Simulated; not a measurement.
# Pb2Br2O2H2, PBE: a self-consistent calculation at fixed positions

Program: an electronic-structure code (development build), plane waves with its own PAW datasets. The cell is a known structure type with other elements put in, at an estimated volume. It was generated, and needn't be a real material.

## Input

Lengths are in Å, energies in eV and positions fractional. Keys for the starting density, mixing and convergence are left out.

```yaml
crystal:
  lattice:
    - [0.0, 4.144159, 0.0]
    - [5.619856, -2.07208, 0.0]
    - [-2.194997, 2.07208, -6.652627]
  atoms:
    - { symbol: Pb, position: [0.1719, 0.103, 0.7592] }
    - { symbol: Pb, position: [0.8281, 0.897, 0.2408] }
    - { symbol: Br, position: [0.4332, 0.6754, 0.809] }
    - { symbol: Br, position: [0.5668, 0.3246, 0.191] }
    - { symbol: O, position: [0.198, 0.805, 0.409] }
    - { symbol: O, position: [0.802, 0.195, 0.591] }
    - { symbol: H, position: [0.108, 0.626, 0.41] }
    - { symbol: H, position: [0.892, 0.374, 0.59] }
kpoints:
  mp_grid: { grid: [5, 4, 3], shift: [0.0, 0.5, 0.0] }
magnetization:
  spin_polarized: false
scf:
  occupations: { method: fermi_dirac, width: 0.0669 }
  lower_state_search: "off"
hamiltonian:
  pseudopotentials: { kind: paw }
  xc: pbe
basis:
  ecutwfc: 420
```

## Result

- Free energy: -30549.1555 eV per cell, -3818.6444 eV per atom (its zero depends on the PAW datasets)
- Energy extrapolated to zero smearing: -30549.1555 eV per cell
- Valence electrons: 56
- k-points at the start of the run: 30
- Spin: not polarised

Electrons near each atom are the smooth valence density's integral over a sphere (radii in Å: Pb 1.40, Br 1.40, O 0.95, H 0.66). The spheres may overlap, only waves up to 11 Å⁻¹ are summed, and the values aren't ionic charges.

| Atom | Electrons |
|---|---|
| Pb 1 | 11.77 |
| Pb 2 | 11.77 |
| Br 3 | 6.06 |
| Br 4 | 6.06 |
| O 5 | 5.75 |
| O 6 | 5.75 |
| H 7 | 0.95 |
| H 8 | 0.95 |

Long-wave Fourier components of the smooth valence density, as the integral over the cell of the density times exp(-iG·r), in electrons:

| h k l | d, Å | Re | Im |
|---|---|---|---|
| 0 0 1 | 6.653 | -5.35 | 0.00 |
| 0 1 0 | 5.337 | 15.4 | 0.00 |
| 0 1 -1 | 4.997 | -13.4 | 0.00 |
| 1 0 0 | 3.828 | 5.32 | 0.00 |
| 1 -1 1 | 3.828 | 5.32 | 0.00 |
| 0 1 1 | 3.643 | 7.13 | 0.00 |
| 1 0 1 | 3.602 | 7.29 | 0.00 |
| 1 -1 0 | 3.602 | 7.29 | 0.00 |
| 0 1 -2 | 3.330 | 2.24 | 0.00 |
| 0 0 2 | 3.326 | -16.8 | 0.00 |
| 1 0 -1 | 3.092 | -15.4 | 0.00 |
| 1 -1 2 | 3.092 | -15.4 | 0.00 |
| 0 2 -1 | 2.798 | -14.7 | 0.00 |
| 1 1 0 | 2.777 | 10.2 | 0.00 |

This state isn't known to be the ground state.
